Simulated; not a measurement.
# GaFe2Mn, a composed functional: a self-consistent calculation at fixed positions

Program: an electronic-structure code (development build), plane waves with its own PAW datasets. The cell is a known structure type with other elements put in, at an estimated volume. It was generated, and needn't be a real material.

## Input

Lengths are in Å, energies in eV and positions fractional. Keys for the starting density, mixing and convergence are left out.

```yaml
crystal:
  lattice:
    - [0.0, 2.91882871, 2.91882871]
    - [2.91882871, 0.0, 2.91882871]
    - [2.91882871, 2.91882871, 0.0]
  atoms:
    - { symbol: Ga, position: [0.5, 0.5, 0.5] }
    - { symbol: Fe, position: [0.25, 0.25, 0.25], spin: 4.0 }
    - { symbol: Fe, position: [0.75, 0.75, 0.75], spin: -4.0 }
    - { symbol: Mn, position: [0.0, 0.0, 0.0], spin: 4.5 }
kpoints:
  mp_grid: { grid: [5, 5, 5], shift: [0, 0, 0] }
magnetization:
  spin_polarized: true
scf:
  occupations: { method: fermi_dirac, width: 0.1496 }
hamiltonian:
  pseudopotentials: { kind: paw }
  xc:
    exchange: pbe
    correlation: pbe
    exx: { coeff: 0.402, omega: 0.253 }
basis:
  ecutwfc: 420
```

## Result

- Free energy: -16638.3930 eV per cell, -4159.5982 eV per atom (its zero depends on the PAW datasets)
- Energy extrapolated to zero smearing: -16638.3639 eV per cell
- Valence electrons: 60
- k-points at the start of the run: 10
- Spin: collinear
- Total spin moment of the cell: about 4.2 μB

Electrons near each atom are the smooth valence density's integral over a sphere (radii in Å: Ga 1.40, Fe 1.40, Mn 1.40). The spheres may overlap, only waves up to 11 Å⁻¹ are summed, and the values aren't ionic charges. The spin moments are the program's own, from other spheres that don't overlap.

| Atom | Electrons | Spin moment, μB |
|---|---|---|
| Ga 1 | 12.63 | -0.05 |
| Fe 2 | 15.98 | 2.75 |
| Fe 3 | 15.99 | -2.67 |
| Mn 4 | 14.66 | 4.10 |

Long-wave Fourier components of the smooth valence density, as its integral over the cell times exp(-iG·r), in electrons:

| h k l | d, Å | Re | Im |
|---|---|---|---|
| 0 0 1 | 3.370 | 1.41 | -0.04 |
| 0 1 0 | 3.370 | 1.35 | 0.00 |
| 1 0 0 | 3.370 | 1.35 | 0.00 |
| 1 1 1 | 3.370 | 1.36 | -0.01 |
| 0 1 1 | 2.919 | -3.39 | -0.03 |
| 1 0 1 | 2.919 | -3.39 | -0.03 |
| 1 1 0 | 2.919 | -3.40 | 0.03 |
| 0 1 -1 | 2.064 | 32.3 | -0.01 |
| 1 0 -1 | 2.064 | 32.3 | -0.01 |
| 1 1 2 | 2.064 | 32.3 | 0.01 |
| 1 2 1 | 2.064 | 32.1 | 0.00 |
| 1 -1 0 | 2.064 | 32.1 | 0.00 |
| 2 1 1 | 2.064 | 32.1 | 0.00 |
| 1 1 -1 | 1.760 | 0.32 | -0.10 |

This state isn't known to be the ground state.
